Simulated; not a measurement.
# Sm2Se6Yb2, RPBE: a self-consistent calculation at fixed positions

Program: an electronic-structure code (development build), plane waves with its own PAW datasets. The cell matches entry 1532904 of the Crystallography Open Database, at 0.961 times its volume per atom.

## Input

Lengths are in Å, energies in eV and positions fractional. Keys for the starting density, mixing and convergence are left out.

```yaml
crystal:
  lattice:
    - [1.96277495, 6.43403354, 0.0]
    - [1.96277495, -6.43403354, 0.0]
    - [0.0, 0.0, -9.7299955]
  atoms:
    - { symbol: Sm, position: [0.7494, 0.2506, 0.75] }
    - { symbol: Sm, position: [0.2506, 0.7494, 0.25] }
    - { symbol: Se, position: [0.35482, 0.64518, 0.93481] }
    - { symbol: Se, position: [0.64518, 0.35482, 0.43481] }
    - { symbol: Se, position: [0.64518, 0.35482, 0.06519] }
    - { symbol: Se, position: [0.35482, 0.64518, 0.56519] }
    - { symbol: Se, position: [0.09061, 0.90939, 0.75] }
    - { symbol: Se, position: [0.90939, 0.09061, 0.25] }
    - { symbol: Yb, position: [0.0, 0.0, 0.0] }
    - { symbol: Yb, position: [0.0, 0.0, 0.5] }
kpoints:
  mp_grid: { grid: [5, 5, 2], shift: [0.0, 0.0, 0.5] }
magnetization:
  spin_polarized: false
scf:
  occupations: { method: cold, width: 0.023 }
  lower_state_search: "off"
hamiltonian:
  pseudopotentials: { kind: paw }
  xc: rpbe
basis:
  ecutwfc: 420
```

## Result

- Free energy: -76981.2271 eV per cell, -7698.1227 eV per atom (its zero depends on the PAW datasets)
- Energy extrapolated to zero smearing: -76981.2298 eV per cell
- Valence electrons: 176
- k-points at the start of the run: 9
- Spin: not polarised

Electrons near each atom are the smooth valence density's integral over a sphere (radii in Å: Sm 1.40, Se 1.40, Yb 1.40). The spheres may overlap, only waves up to 11 Å⁻¹ are summed, and the values aren't ionic charges.

| Atom | Electrons |
|---|---|
| Sm 1 | 13.64 |
| Sm 2 | 13.64 |
| Se 3 | 15.12 |
| Se 4 | 15.12 |
| Se 5 | 15.12 |
| Se 6 | 15.12 |
| Se 7 | 15.22 |
| Se 8 | 15.22 |
| Yb 9 | 22.13 |
| Yb 10 | 22.13 |

Long-wave Fourier components of the smooth valence density, as its integral over the cell times exp(-iG·r), in electrons:

| h k l | d, Å | Re | Im |
|---|---|---|---|
| 1 -1 0 | 6.434 | 13.8 | 0.00 |
| 1 -1 1 | 5.367 | 4.08 | 0.00 |
| 1 -1 -1 | 5.367 | -4.08 | 0.00 |
| 0 0 2 | 4.865 | 26.1 | 0.00 |
| 1 -1 2 | 3.881 | 39.4 | 0.00 |
| 1 -1 -2 | 3.881 | 39.4 | 0.00 |
| 0 1 0 | 3.755 | 27.1 | 0.00 |
| 1 0 0 | 3.755 | 27.1 | 0.00 |
| 0 1 1 | 3.503 | -8.33 | 0.00 |
| 0 1 -1 | 3.503 | 8.33 | 0.00 |
| 1 0 1 | 3.503 | 8.33 | 0.00 |
| 1 0 -1 | 3.503 | -8.33 | 0.00 |
| 2 -2 0 | 3.217 | -2.20 | 0.00 |
| 2 -2 1 | 3.054 | 25.1 | 0.00 |

A later search on this cell and these settings reached a state 6.4 meV per atom lower, so the state above isn't the ground state.
